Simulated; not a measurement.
# Ag10Tb5, LDA: a self-consistent calculation at fixed positions

Program: an electronic-structure code (development build), plane waves with its own PAW datasets. The cell is a slab in vacuum. It was generated, and needn't be a real material.

## Input

Lengths are in Å, energies in eV and positions fractional. Keys for the starting density, mixing and convergence are left out.

```yaml
crystal:
  lattice:
    - [3.85733, 0.0, 0.0]
    - [-0.035356, -3.653849, 0.0]
    - [0.0, 0.0, 36.251407]
  atoms:
    - { symbol: Ag, position: [0.467547, 0.628466, 0.06789] }
    - { symbol: Ag, position: [0.931124, 0.098534, 0.199523] }
    - { symbol: Ag, position: [0.469593, 0.653995, 0.32365] }
    - { symbol: Ag, position: [0.043513, 0.100174, 0.454253] }
    - { symbol: Ag, position: [0.553362, 0.653256, 0.588015] }
    - { symbol: Ag, position: [0.925161, 0.11403, 0.110477] }
    - { symbol: Ag, position: [0.48472, 0.610018, 0.232272] }
    - { symbol: Ag, position: [0.99057, 0.141541, 0.362506] }
    - { symbol: Ag, position: [0.557855, 0.618695, 0.497712] }
    - { symbol: Ag, position: [0.110915, 0.177906, 0.623863] }
    - { symbol: Tb, position: [0.951348, 0.12003, 0.023993] }
    - { symbol: Tb, position: [0.410335, 0.653256, 0.153866] }
    - { symbol: Tb, position: [0.986377, 0.12487, 0.283919] }
    - { symbol: Tb, position: [0.517771, 0.594592, 0.414526] }
    - { symbol: Tb, position: [0.047534, 0.132851, 0.535683] }
kpoints:
  mp_grid: { grid: [5, 5, 1], shift: [0.5, 0.0, 0.0] }
magnetization:
  spin_polarized: false
scf:
  occupations: { method: methfessel_paxton, width: 0.1864 }
  lower_state_search: "off"
hamiltonian:
  pseudopotentials: { kind: paw }
  xc: lda
basis:
  ecutwfc: 420
```

## Result

- Free energy: -123224.3673 eV per cell, -8214.9578 eV per atom (its zero depends on the PAW datasets)
- Energy extrapolated to zero smearing: -123224.0500 eV per cell
- Valence electrons: 285
- k-points at the start of the run: 13
- Spin: not polarised

Electrons near each atom are the smooth valence density's integral over a sphere (radii in Å: Ag 1.40, Tb 1.40). The spheres may overlap, only waves up to 11 Å⁻¹ are summed, and the values aren't ionic charges.

| Atom | Electrons |
|---|---|
| Ag 1 | 18.08 |
| Ag 2 | 18.12 |
| Ag 3 | 18.11 |
| Ag 4 | 18.12 |
| Ag 5 | 17.99 |
| Ag 6 | 18.08 |
| Ag 7 | 18.10 |
| Ag 8 | 18.06 |
| Ag 9 | 18.13 |
| Ag 10 | 17.90 |
| Tb 11 | 16.84 |
| Tb 12 | 16.90 |
| Tb 13 | 16.90 |
| Tb 14 | 16.87 |
| Tb 15 | 16.88 |

Long-wave Fourier components of the smooth valence density, as its integral over the cell times exp(-iG·r), in electrons:

| h k l | d, Å | Re | Im |
|---|---|---|---|
| 0 0 1 | 36.251 | -56.9 | -113 |
| 0 0 2 | 18.126 | 31.2 | -46.1 |
| 0 0 3 | 12.084 | -11.0 | 0.37 |
| 0 0 4 | 9.063 | -8.94 | -30.5 |
| 0 0 5 | 7.250 | 11.4 | -15.2 |
| 0 0 6 | 6.042 | -3.24 | 0.74 |
| 0 0 7 | 5.179 | -14.3 | -31.8 |
| 0 0 8 | 4.531 | 5.00 | 11.5 |
| 0 0 9 | 4.028 | -1.77 | 3.11 |
| 1 0 0 | 3.857 | 9.92 | -1.36 |
| 1 0 1 | 3.836 | 8.71 | 10.3 |
| 1 0 -1 | 3.836 | -3.40 | 6.24 |
| 1 0 2 | 3.773 | 1.03 | 3.28 |
| 1 0 -2 | 3.773 | 7.40 | 3.92 |

This state isn't known to be the ground state.
